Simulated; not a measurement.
# NiTiSn, a composed functional: a self-consistent calculation at fixed positions

Program: an electronic-structure code (development build), plane waves with its own PAW datasets. The cell is strained, with displaced atoms. It was generated, and needn't be a real material.

## Input

Lengths are in Å, energies in eV and positions fractional. Keys for the starting density, mixing and convergence are left out.

```yaml
crystal:
  lattice:
    - [-0.014636, 2.94465, 2.925704]
    - [2.970329, -0.07886, 2.989928]
    - [2.880854, 2.919399, 0.010615]
  atoms:
    - { symbol: Ni, position: [0.933742, 0.973082, 0.115049], spin: 2.0 }
    - { symbol: Ti, position: [0.271849, 0.273868, 0.27615], spin: 1.0 }
    - { symbol: Sn, position: [0.574157, 0.502007, 0.456564] }
kpoints:
  mp_grid: { grid: [5, 5, 5], shift: [0, 0, 0] }
magnetization:
  spin_polarized: true
scf:
  occupations: { method: fermi_dirac }
hamiltonian:
  pseudopotentials: { kind: paw }
  xc: { exchange: pbesol, correlation: pbesol, exx: { coeff: 0.143 } }
basis:
  ecutwfc: 420
```

## Result

- Free energy: -14249.5512 eV per cell, -4749.8504 eV per atom (its zero depends on the PAW datasets)
- Energy extrapolated to zero smearing: -14249.5391 eV per cell
- Valence electrons: 44
- k-points at the start of the run: 63
- Spin: collinear, with every site's spin moment under 0.01 μB

Electrons near each atom are the smooth valence density's integral over a sphere (radii in Å: Ni 1.38, Ti 1.40, Sn 1.40). The spheres may overlap, only waves up to 11 Å⁻¹ are summed, and the values aren't ionic charges.

| Atom | Electrons |
|---|---|
| Ni 1 | 17.90 |
| Ti 2 | 11.35 |
| Sn 3 | 12.76 |

Long-wave Fourier components of the smooth valence density, as the integral over the cell of the density times exp(-iG·r), in electrons:

| h k l | d, Å | Re | Im |
|---|---|---|---|
| 0 1 0 | 3.498 | 3.91 | -5.44 |
| 1 0 0 | 3.398 | 4.06 | 2.08 |
| 1 1 1 | 3.377 | 8.93 | 6.96 |
| 0 0 1 | 3.360 | 0.84 | -19.7 |
| 1 0 1 | 2.970 | 14.0 | -3.49 |
| 1 1 0 | 2.951 | 11.5 | 5.89 |
| 0 1 1 | 2.931 | 12.4 | -2.82 |
| 1 -1 0 | 2.123 | 20.8 | 0.31 |
| 0 1 -1 | 2.112 | 17.5 | 7.01 |
| 1 2 1 | 2.106 | 20.6 | -3.75 |
| 2 1 1 | 2.075 | 18.7 | -3.13 |
| 1 0 -1 | 2.054 | 13.4 | 6.23 |
| 1 1 2 | 2.050 | 16.5 | -10.6 |
| 1 -1 1 | 1.818 | 3.45 | -7.72 |

This state isn't known to be the ground state.
